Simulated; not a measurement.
# CoBr2, PBE with spin-orbit coupling: a self-consistent calculation at fixed positions

Program: an electronic-structure code (development build), plane waves with its own PAW datasets. The cell is strained, with displaced atoms. It was generated, and needn't be a real material.

## Input

Lengths are in Å, energies in eV and positions fractional. Keys for the starting density, mixing and convergence are left out.

```yaml
crystal:
  lattice:
    - [1.826178, 3.200593, 0.032757]
    - [-1.900374, 3.24343, -0.02433]
    - [0.094939, 0.008091, 5.943666]
  atoms:
    - { symbol: Co, position: [0.007639, 0.008257, 0.988167], spin: 3, spin_axis: [0.49556, 0.86853, 0.00889] }
    - { symbol: Br, position: [0.34174, 0.321154, 0.244907] }
    - { symbol: Br, position: [0.65846, 0.662855, 0.747049] }
kpoints:
  mp_grid: { grid: [6, 6, 3], shift: [0.5, 0.5, 0.5] }
magnetization:
  noncollinear: true
  spin_orbit: true
scf:
  occupations: { method: fermi_dirac }
hamiltonian:
  pseudopotentials: { kind: paw_fr }
  xc: pbe
basis:
  ecutwfc: 420
```

## Result

- Free energy: -10694.3073 eV per cell, -3564.7691 eV per atom (its zero depends on the PAW datasets)
- Energy extrapolated to zero smearing: -10694.2628 eV per cell
- Valence electrons: 31
- k-points at the start of the run: 108
- Spin: spinor wavefunctions
- Total spin moment of the cell: about (2.3, 1.2, -1.4) μB

Electrons near each atom are the smooth valence density's integral over a sphere (radii in Å: Co 1.39, Br 1.40). The spheres may overlap, only waves up to 11 Å⁻¹ are summed, and the values aren't ionic charges. The spin moments are the program's own, under a smooth weight round each atom that overlaps its neighbours', so an atom can show some of a neighbour's spin and they needn't add up to the total.

| Atom | Electrons | Spin moment (x, y, z), μB |
|---|---|---|
| Co 1 | 16.12 | 1.81, 0.96, -1.13 |
| Br 2 | 6.09 | 0.14, 0.07, -0.08 |
| Br 3 | 6.12 | 0.14, 0.07, -0.09 |

Long-wave Fourier components of the smooth valence density, as the integral over the cell of the density times exp(-iG·r), in electrons:

| h k l | d, Å | Re | Im |
|---|---|---|---|
| 0 0 1 | 5.941 | 15.5 | 1.13 |
| 0 1 0 | 3.257 | 9.81 | -0.83 |
| 1 1 0 | 3.221 | 9.74 | -1.44 |
| 1 0 0 | 3.193 | 9.34 | -0.62 |
| 0 0 2 | 2.971 | 6.72 | 1.57 |
| 0 1 -1 | 2.888 | 16.7 | -1.43 |
| 1 0 1 | 2.846 | 7.79 | 0.21 |
| 1 1 1 | 2.836 | 16.5 | 0.02 |
| 1 1 -1 | 2.828 | 7.43 | -2.23 |
| 0 1 1 | 2.826 | 7.62 | -0.08 |
| 1 0 -1 | 2.780 | 15.9 | -1.57 |
| 0 1 -2 | 2.224 | 11.5 | -2.10 |
| 1 0 2 | 2.206 | 11.6 | 1.11 |
| 1 1 2 | 2.187 | 11.5 | 0.62 |

This state isn't known to be the ground state.
